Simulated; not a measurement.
# Cd3GeCs6, r2SCAN: a self-consistent calculation at fixed positions

Program: an electronic-structure code (development build), plane waves with its own PAW datasets. The system is an isolated atom, molecule or cluster in a periodic box.

## Input

Lengths are in Å, energies in eV and positions fractional. Keys for the starting density, mixing and convergence are left out.

```yaml
crystal:
  lattice:
    - [14.123806, 0.0, 0.0]
    - [0.0, 13.986495, 0.0]
    - [0.0, 0.0, 13.212923]
  atoms:
    - { symbol: Cd, position: [0.511925589, 0.577015635, 0.3203597] }
    - { symbol: Ge, position: [0.489526764, 0.47644986, 0.497777491] }
    - { symbol: Cs, position: [0.255655414, 0.549609494, 0.380651611] }
    - { symbol: Cd, position: [0.36142983, 0.329149332, 0.503850329] }
    - { symbol: Cs, position: [0.516178013, 0.311357897, 0.273279987] }
    - { symbol: Cs, position: [0.485698898, 0.741834719, 0.544531548] }
    - { symbol: Cd, position: [0.590900195, 0.52530076, 0.667197145] }
    - { symbol: Cs, position: [0.744344586, 0.5049269, 0.434553619] }
    - { symbol: Cs, position: [0.332572249, 0.494226811, 0.726720013] }
    - { symbol: Cs, position: [0.592928507, 0.258165281, 0.619414293] }
kpoints:
  mp_grid: { grid: [1, 1, 1], shift: [0.0, 0.0, 0.0] }
magnetization:
  spin_polarized: false
scf:
  occupations: { method: fermi_dirac }
  lower_state_search: "off"
hamiltonian:
  pseudopotentials: { kind: paw }
  xc: r2scan
basis:
  ecutwfc: 500
```

## Result

- Free energy: -63220.2421 eV per cell, -6322.0242 eV per atom (its zero depends on the PAW datasets)
- Energy extrapolated to zero smearing: -63220.0909 eV per cell
- Valence electrons: 128
- k-points at the start of the run: 1
- Spin: not polarised

Electrons near each atom are the smooth valence density's integral over a sphere (radii in Å: Cd 1.40, Ge 1.40, Cs 1.40). The spheres may overlap, only waves up to 11 Å⁻¹ are summed, and the values aren't ionic charges.

| Atom | Electrons |
|---|---|
| Cd 1 | 18.70 |
| Ge 2 | 12.84 |
| Cs 3 | 6.67 |
| Cd 4 | 18.70 |
| Cs 5 | 6.67 |
| Cs 6 | 6.68 |
| Cd 7 | 18.70 |
| Cs 8 | 6.68 |
| Cs 9 | 6.68 |
| Cs 10 | 6.68 |

Long-wave Fourier components of the smooth valence density, as its integral over the cell times exp(-iG·r), in electrons:

| h k l | d, Å | Re | Im |
|---|---|---|---|
| 1 0 0 | 14.124 | -91.1 | -6.38 |
| 0 1 0 | 13.986 | -88.7 | -12.3 |
| 0 0 1 | 13.213 | -81.9 | -1.46 |
| 1 1 0 | 9.938 | 52.9 | 9.44 |
| 1 -1 0 | 9.938 | 68.7 | -5.16 |
| 1 0 1 | 9.649 | 51.7 | 7.91 |
| 1 0 -1 | 9.649 | 61.4 | 6.18 |
| 0 1 1 | 9.605 | 58.0 | 13.0 |
| 0 1 -1 | 9.605 | 50.3 | 9.47 |
| 1 1 1 | 7.942 | -25.8 | -8.84 |
| 1 1 -1 | 7.942 | -28.3 | -6.48 |
| 1 -1 1 | 7.942 | -39.9 | 4.74 |
| 1 -1 -1 | 7.942 | -49.5 | 4.75 |
| 2 0 0 | 7.062 | 34.9 | -0.38 |

This state isn't known to be the ground state.
